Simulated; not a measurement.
# CoPt2Cr, r2SCAN: a self-consistent calculation at fixed positions

Program: an electronic-structure code (development build), plane waves with its own PAW datasets. The cell is strained, with displaced atoms. It was generated, and needn't be a real material.

## Input

Lengths are in Å, energies in eV and positions fractional. Keys for the starting density, mixing and convergence are left out.

```yaml
crystal:
  lattice:
    - [3.690898, 0.000898, 0.007803]
    - [0.000898, 3.678157, -0.01307]
    - [0.007654, -0.01282, 3.64878]
  atoms:
    - { symbol: Co, position: [0.380616, 0.599708, 0.048592] }
    - { symbol: Pt, position: [0.987042, 0.484785, 0.579284] }
    - { symbol: Pt, position: [0.487615, 0.030466, 0.505835] }
    - { symbol: Cr, position: [0.032214, 0.052687, 0.038785] }
kpoints:
  mp_grid: { grid: [5, 5, 5], shift: [0.0, 0.0, 0.5] }
magnetization:
  spin_polarized: false
scf:
  occupations: { method: gaussian, width: 0.0541 }
  lower_state_search: "off"
hamiltonian:
  pseudopotentials: { kind: paw }
  xc: r2scan
basis:
  ecutwfc: 500
```

## Result

- Free energy: -33585.8049 eV per cell, -8396.4512 eV per atom (its zero depends on the PAW datasets)
- Energy extrapolated to zero smearing: -33585.8012 eV per cell
- Valence electrons: 67
- k-points at the start of the run: 63
- Spin: not polarised

Electrons near each atom are the smooth valence density's integral over a sphere (radii in Å: Co 1.39, Pt 1.40, Cr 1.40). The spheres may overlap, only waves up to 11 Å⁻¹ are summed, and the values aren't ionic charges.

| Atom | Electrons |
|---|---|
| Co 1 | 17.64 |
| Pt 2 | 17.61 |
| Pt 3 | 17.57 |
| Cr 4 | 14.29 |

Long-wave Fourier components of the smooth valence density, as its integral over the cell times exp(-iG·r), in electrons:

| h k l | d, Å | Re | Im |
|---|---|---|---|
| 1 0 0 | 3.691 | 0.24 | -11.6 |
| 0 1 0 | 3.678 | -1.38 | 1.03 |
| 0 0 1 | 3.649 | -0.39 | -0.18 |
| 1 1 0 | 2.606 | 0.28 | -3.49 |
| 1 -1 0 | 2.605 | -7.83 | 10.2 |
| 1 0 1 | 2.600 | -2.10 | -4.52 |
| 0 1 -1 | 2.599 | -4.14 | 9.67 |
| 1 0 -1 | 2.589 | 4.20 | -13.9 |
| 0 1 1 | 2.581 | -0.37 | 3.22 |
| 1 -1 1 | 2.128 | 24.7 | 6.20 |
| 1 1 -1 | 2.123 | 28.3 | 6.02 |
| 1 1 1 | 2.119 | 28.4 | -9.95 |
| 1 -1 -1 | 2.112 | 18.1 | 17.8 |
| 2 0 0 | 1.845 | 16.8 | 8.20 |

This state isn't known to be the ground state.
